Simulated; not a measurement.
# S, r2SCAN: a self-consistent calculation at fixed positions

Program: an electronic-structure code (development build), plane waves with its own PAW datasets. The system is an isolated atom, molecule or cluster in a periodic box.

## Input

Lengths are in Å, energies in eV and positions fractional. Keys for the starting density, mixing and convergence are left out.

```yaml
crystal:
  lattice:
    - [10.727416, 0.0, 0.0]
    - [0.0, 11.818563, 0.0]
    - [0.0, 0.0, 11.426762]
  atoms:
    - { symbol: S, position: [0.433988, 0.449509, 0.573475] }
kpoints:
  mp_grid: { grid: [1, 1, 1], shift: [0.0, 0.0, 0.0] }
magnetization:
  spin_polarized: false
scf:
  occupations: { method: fermi_dirac, width: 0.0545 }
  lower_state_search: "off"
hamiltonian:
  pseudopotentials: { kind: paw }
  xc: r2scan
basis:
  ecutwfc: 500
```

## Result

- Free energy: -901.5338 eV per cell, -901.5338 eV per atom (its zero depends on the PAW datasets)
- Energy extrapolated to zero smearing: -901.4297 eV per cell
- Valence electrons: 6
- k-points at the start of the run: 1
- Spin: not polarised

Electrons near each atom are the smooth valence density's integral over a sphere (radii in Å: S 1.32). The spheres may overlap, only waves up to 11 Å⁻¹ are summed, and the values aren't ionic charges.

| Atom | Electrons |
|---|---|
| S 1 | 4.69 |

Long-wave Fourier components of the smooth valence density, as its integral over the cell times exp(-iG·r), in electrons:

| h k l | d, Å | Re | Im |
|---|---|---|---|
| 0 1 0 | 11.819 | -5.37 | -1.76 |
| 0 0 1 | 11.427 | -5.04 | 2.51 |
| 1 0 0 | 10.727 | -5.11 | -2.25 |
| 0 1 1 | 8.215 | 5.25 | -0.76 |
| 0 1 -1 | 8.215 | 3.78 | 3.73 |
| 1 1 0 | 7.943 | 3.92 | 3.52 |
| 1 -1 0 | 7.943 | 5.24 | 0.51 |
| 1 0 1 | 7.821 | 5.23 | -0.25 |
| 1 0 -1 | 7.821 | 3.35 | 4.03 |
| 1 1 1 | 6.522 | -4.76 | -1.32 |
| 1 1 -1 | 6.522 | -1.82 | -4.60 |
| 1 -1 1 | 6.522 | -4.62 | 1.76 |
| 1 -1 -1 | 6.522 | -4.19 | -2.62 |
| 0 2 0 | 5.909 | 3.82 | 2.81 |

This state isn't known to be the ground state.
